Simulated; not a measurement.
# W4B4, PBE: a self-consistent calculation at fixed positions

Program: an electronic-structure code (development build), plane waves with its own PAW datasets. The cell is strained, with displaced atoms. It was generated, and needn't be a real material.

## Input

Lengths are in Å, energies in eV and positions fractional. Keys for the starting density, mixing and convergence are left out.

```yaml
crystal:
  lattice:
    - [-0.001156, 3.080618, 0.016947]
    - [3.079134, -0.001156, -0.058057]
    - [1.69676, 1.493678, -8.302005]
  atoms:
    - { symbol: W, position: [0.228475, 0.103689, 0.625473] }
    - { symbol: W, position: [0.993417, 0.414042, 0.110051] }
    - { symbol: W, position: [0.511298, 0.04016, 0.907511] }
    - { symbol: W, position: [0.81286, 0.809973, 0.407096] }
    - { symbol: B, position: [0.296446, 0.34256, 0.316025] }
    - { symbol: B, position: [0.082575, 0.582358, 0.795432] }
    - { symbol: B, position: [0.472253, 0.858038, 0.21422] }
    - { symbol: B, position: [0.665256, 0.619932, 0.71434] }
kpoints:
  mp_grid: { grid: [6, 6, 2], shift: [0.0, 0.0, 0.0] }
magnetization:
  spin_polarized: false
scf:
  occupations: { method: fermi_dirac }
  lower_state_search: "off"
hamiltonian:
  pseudopotentials: { kind: paw }
  xc: pbe
basis:
  ecutwfc: 420
```

## Result

- Free energy: -42162.5119 eV per cell, -5270.3140 eV per atom (its zero depends on the PAW datasets)
- Energy extrapolated to zero smearing: -42162.4719 eV per cell
- Valence electrons: 68
- k-points at the start of the run: 40
- Spin: not polarised

Electrons near each atom are the smooth valence density's integral over a sphere (radii in Å: W 1.40, B 1.15). The spheres may overlap, only waves up to 11 Å⁻¹ are summed, and the values aren't ionic charges.

| Atom | Electrons |
|---|---|
| W 1 | 13.33 |
| W 2 | 13.06 |
| W 3 | 13.10 |
| W 4 | 13.10 |
| B 5 | 3.65 |
| B 6 | 4.01 |
| B 7 | 3.61 |
| B 8 | 3.91 |

Long-wave Fourier components of the smooth valence density, as its integral over the cell times exp(-iG·r), in electrons:

| h k l | d, Å | Re | Im |
|---|---|---|---|
| 0 0 1 | 8.277 | 0.52 | 1.02 |
| 0 0 2 | 4.138 | 2.81 | -0.60 |
| 0 1 1 | 3.046 | -1.12 | 1.95 |
| 1 0 0 | 3.034 | 2.63 | -0.81 |
| 1 0 1 | 3.022 | 3.72 | -7.32 |
| 0 1 0 | 3.005 | 7.34 | -1.63 |
| 0 0 3 | 2.759 | 1.90 | -1.65 |
| 0 1 2 | 2.732 | -6.28 | 6.97 |
| 1 0 -1 | 2.702 | -8.94 | 6.71 |
| 1 0 2 | 2.677 | -9.90 | -6.56 |
| 0 1 -1 | 2.645 | -7.62 | -12.6 |
| 0 1 3 | 2.298 | 10.1 | 10.0 |
| 1 0 -2 | 2.268 | 8.50 | 9.88 |
| 1 0 3 | 2.243 | 7.02 | -14.0 |

This state isn't known to be the ground state.
